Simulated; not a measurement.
# Al4Zr2Ge2Ni, PBE: a self-consistent calculation at fixed positions

Program: an electronic-structure code (development build), plane waves with its own PAW datasets. The cell is a known structure type with other elements put in, then strained and with its atoms displaced. It was generated, and needn't be a real material.

## Input

Lengths are in Å, energies in eV and positions fractional. Keys for the starting density, mixing and convergence are left out.

```yaml
crystal:
  lattice:
    - [0.00239, 3.973594, 0.008422]
    - [4.023201, 0.00239, -0.00363]
    - [2.021286, 1.96829, -9.268108]
  atoms:
    - { symbol: Al, position: [0.069349, 0.552494, 0.869995] }
    - { symbol: Al, position: [0.573487, 0.062117, 0.857064] }
    - { symbol: Al, position: [0.937645, 0.456975, 0.141368] }
    - { symbol: Al, position: [0.437658, 0.925333, 0.130293] }
    - { symbol: Zr, position: [0.191413, 0.210101, 0.629999] }
    - { symbol: Zr, position: [0.830531, 0.851165, 0.380731] }
    - { symbol: Ge, position: [0.31002, 0.337554, 0.322423] }
    - { symbol: Ge, position: [0.638286, 0.680547, 0.672201] }
    - { symbol: Ni, position: [0.972088, 0.985415, 0.011851] }
kpoints:
  mp_grid: { grid: [5, 5, 2], shift: [0.5, 0.5, 0.0] }
magnetization:
  spin_polarized: false
scf:
  occupations: { method: fermi_dirac }
  lower_state_search: "off"
hamiltonian:
  pseudopotentials: { kind: paw }
  xc: pbe
basis:
  ecutwfc: 420
```

## Result

- Free energy: -24951.1327 eV per cell, -2772.3481 eV per atom (its zero depends on the PAW datasets)
- Energy extrapolated to zero smearing: -24951.0634 eV per cell
- Valence electrons: 82
- k-points at the start of the run: 26
- Spin: not polarised

Electrons near each atom are the smooth valence density's integral over a sphere (radii in Å: Al 1.40, Zr 1.40, Ge 1.40, Ni 1.38). The spheres may overlap, only waves up to 11 Å⁻¹ are summed, and the values aren't ionic charges.

| Atom | Electrons |
|---|---|
| Al 1 | 2.41 |
| Al 2 | 2.48 |
| Al 3 | 2.58 |
| Al 4 | 2.57 |
| Zr 5 | 10.03 |
| Zr 6 | 10.07 |
| Ge 7 | 13.27 |
| Ge 8 | 13.29 |
| Ni 9 | 18.36 |

Long-wave Fourier components of the smooth valence density, as its integral over the cell times exp(-iG·r), in electrons:

| h k l | d, Å | Re | Im |
|---|---|---|---|
| 0 0 1 | 9.270 | -3.66 | -0.96 |
| 0 0 2 | 4.635 | 1.30 | -2.87 |
| 0 1 1 | 3.933 | 7.80 | -0.07 |
| 0 1 0 | 3.930 | 11.1 | 0.87 |
| 1 0 0 | 3.889 | 10.3 | 0.41 |
| 1 0 1 | 3.882 | 8.74 | -1.22 |
| 0 1 2 | 3.374 | 23.4 | 1.96 |
| 0 1 -1 | 3.369 | 22.1 | 2.89 |
| 1 0 -1 | 3.349 | 21.8 | 7.10 |
| 1 0 2 | 3.336 | 22.6 | 6.00 |
| 0 0 3 | 3.090 | 39.6 | -3.01 |
| 1 1 1 | 2.829 | 40.4 | 1.67 |
| 1 -1 0 | 2.825 | 40.7 | 6.61 |
| 0 1 3 | 2.729 | 16.3 | -4.68 |

This state isn't known to be the ground state.
